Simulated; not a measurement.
# Cs4O6C2, r2SCAN: a self-consistent calculation at fixed positions

Program: an electronic-structure code (development build), plane waves with its own PAW datasets. The cell is a slab in vacuum. It was generated, and needn't be a real material.

## Input

Lengths are in Å, energies in eV and positions fractional. Keys for the starting density, mixing and convergence are left out.

```yaml
crystal:
  lattice:
    - [7.399118, 0.0, 0.0]
    - [-3.455564, 7.039374, 0.0]
    - [0.0, 0.0, 21.56813892]
  atoms:
    - { symbol: Cs, position: [0.638381, 0.838972, 0.57805331] }
    - { symbol: Cs, position: [0.029218, 0.432093, 0.54482239] }
    - { symbol: Cs, position: [0.476162, 0.772231, 0.41304253] }
    - { symbol: Cs, position: [0.458852, 0.32237, 0.47508858] }
    - { symbol: O, position: [0.145373, 0.008929, 0.41685783] }
    - { symbol: O, position: [0.597699, 0.193401, 0.60590017] }
    - { symbol: O, position: [0.708822, 0.068931, 0.47172851] }
    - { symbol: O, position: [0.08768, 0.116245, 0.52225671] }
    - { symbol: O, position: [0.921477, 0.742272, 0.48016333] }
    - { symbol: O, position: [0.984574, 0.348739, 0.39409984] }
    - { symbol: C, position: [0.052555, 0.957189, 0.47465218] }
    - { symbol: C, position: [0.821762, 0.126332, 0.41801036] }
kpoints:
  mp_grid: { grid: [3, 3, 1], shift: [0.0, 0.5, 0.0] }
magnetization:
  spin_polarized: false
scf:
  occupations: { method: fermi_dirac, width: 0.0235 }
  lower_state_search: "off"
hamiltonian:
  pseudopotentials: { kind: paw }
  xc: r2scan
efield:
  axis: 3
  dipole_correction: true
basis:
  ecutwfc: 500
```

## Result

- Free energy: -26649.4980 eV per cell, -2220.7915 eV per atom (its zero depends on the PAW datasets)
- Energy extrapolated to zero smearing: -26649.4712 eV per cell
- Valence electrons: 80
- k-points at the start of the run: 5
- Spin: not polarised

Electrons near each atom are the smooth valence density's integral over a sphere (radii in Å: Cs 1.40, O 0.95, C 1.06). The spheres may overlap, only waves up to 11 Å⁻¹ are summed, and the values aren't ionic charges.

| Atom | Electrons |
|---|---|
| Cs 1 | 6.68 |
| Cs 2 | 6.68 |
| Cs 3 | 6.72 |
| Cs 4 | 6.70 |
| O 5 | 5.73 |
| O 6 | 5.32 |
| O 7 | 5.75 |
| O 8 | 5.63 |
| O 9 | 5.58 |
| O 10 | 5.37 |
| C 11 | 4.21 |
| C 12 | 3.76 |

Long-wave Fourier components of the smooth valence density, as its integral over the cell times exp(-iG·r), in electrons:

| h k l | d, Å | Re | Im |
|---|---|---|---|
| 0 0 1 | 21.568 | -72.0 | -5.91 |
| 0 0 2 | 10.784 | 51.1 | 10.1 |
| 0 0 3 | 7.189 | -25.4 | -11.4 |
| 0 1 0 | 7.039 | 14.9 | -9.32 |
| 0 1 1 | 6.692 | -12.7 | 6.57 |
| 0 1 -1 | 6.692 | -14.3 | 9.58 |
| 1 0 0 | 6.642 | 6.99 | 7.90 |
| 1 -1 0 | 6.455 | 0.37 | 9.52 |
| 1 0 1 | 6.348 | -11.2 | -11.9 |
| 1 0 -1 | 6.348 | -3.49 | -1.52 |
| 1 -1 1 | 6.184 | 0.35 | -9.15 |
| 1 -1 -1 | 6.184 | -4.41 | -5.94 |
| 0 1 2 | 5.895 | 8.67 | -1.60 |
| 0 1 -2 | 5.895 | 11.2 | -8.32 |

This state isn't known to be the ground state.
